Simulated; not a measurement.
# Dy4Cr2Ge4, PBE: a self-consistent calculation at fixed positions

Program: an electronic-structure code (development build), plane waves with its own PAW datasets. The cell is a known structure type with other elements put in, then strained and with its atoms displaced. It was generated, and needn't be a real material.

## Input

Lengths are in Å, energies in eV and positions fractional. Keys for the starting density, mixing and convergence are left out.

```yaml
crystal:
  lattice:
    - [7.385519, 0.114026, 0.354425]
    - [0.114026, 7.022407, -0.010041]
    - [0.202538, -0.005738, 4.104601]
  atoms:
    - { symbol: Dy, position: [0.187922, 0.680074, 0.491998] }
    - { symbol: Dy, position: [0.314594, 0.170168, 0.502991] }
    - { symbol: Dy, position: [0.827021, 0.317748, 0.478842] }
    - { symbol: Dy, position: [0.669809, 0.813608, 0.506423] }
    - { symbol: Cr, position: [0.008179, 0.995057, 0.969445] }
    - { symbol: Cr, position: [0.503406, 0.494329, 0.995943] }
    - { symbol: Ge, position: [0.380984, 0.895115, 0.981367] }
    - { symbol: Ge, position: [0.128603, 0.382409, 0.003061] }
    - { symbol: Ge, position: [0.614201, 0.128111, 0.988942] }
    - { symbol: Ge, position: [0.872248, 0.623771, 0.001556] }
kpoints:
  mp_grid: { grid: [3, 3, 5], shift: [0.0, 0.5, 0.0] }
magnetization:
  spin_polarized: false
scf:
  occupations: { method: fermi_dirac }
  lower_state_search: "off"
hamiltonian:
  pseudopotentials: { kind: paw }
  xc: pbe
basis:
  ecutwfc: 420
```

## Result

- Free energy: -66344.6450 eV per cell, -6634.4645 eV per atom (its zero depends on the PAW datasets)
- Energy extrapolated to zero smearing: -66343.0850 eV per cell
- Valence electrons: 164
- k-points at the start of the run: 23
- Spin: not polarised

Electrons near each atom are the smooth valence density's integral over a sphere (radii in Å: Dy 1.40, Cr 1.40, Ge 1.40). The spheres may overlap, only waves up to 11 Å⁻¹ are summed, and the values aren't ionic charges.

| Atom | Electrons |
|---|---|
| Dy 1 | 17.93 |
| Dy 2 | 17.99 |
| Dy 3 | 17.92 |
| Dy 4 | 17.96 |
| Cr 5 | 12.92 |
| Cr 6 | 12.93 |
| Ge 7 | 13.21 |
| Ge 8 | 13.13 |
| Ge 9 | 13.14 |
| Ge 10 | 13.11 |

Long-wave Fourier components of the smooth valence density, as its integral over the cell times exp(-iG·r), in electrons:

| h k l | d, Å | Re | Im |
|---|---|---|---|
| 1 0 0 | 7.356 | -1.92 | -2.25 |
| 0 1 0 | 7.020 | 0.99 | -0.40 |
| 1 1 0 | 5.161 | -14.4 | -3.60 |
| 1 -1 0 | 4.999 | -12.9 | -2.08 |
| 0 0 1 | 4.090 | 6.24 | 2.31 |
| 1 0 1 | 3.732 | 0.47 | -0.79 |
| 2 0 0 | 3.678 | -13.6 | -1.48 |
| 0 1 -1 | 3.542 | 1.28 | -6.44 |
| 0 1 1 | 3.526 | -2.11 | 3.30 |
| 0 2 0 | 3.510 | -11.6 | -0.98 |
| 1 0 -1 | 3.436 | -1.80 | 2.19 |
| 1 1 1 | 3.311 | 6.35 | 3.75 |
| 2 1 0 | 3.302 | 12.2 | -0.28 |
| 1 -1 1 | 3.280 | 9.66 | -1.36 |

This state isn't known to be the ground state.
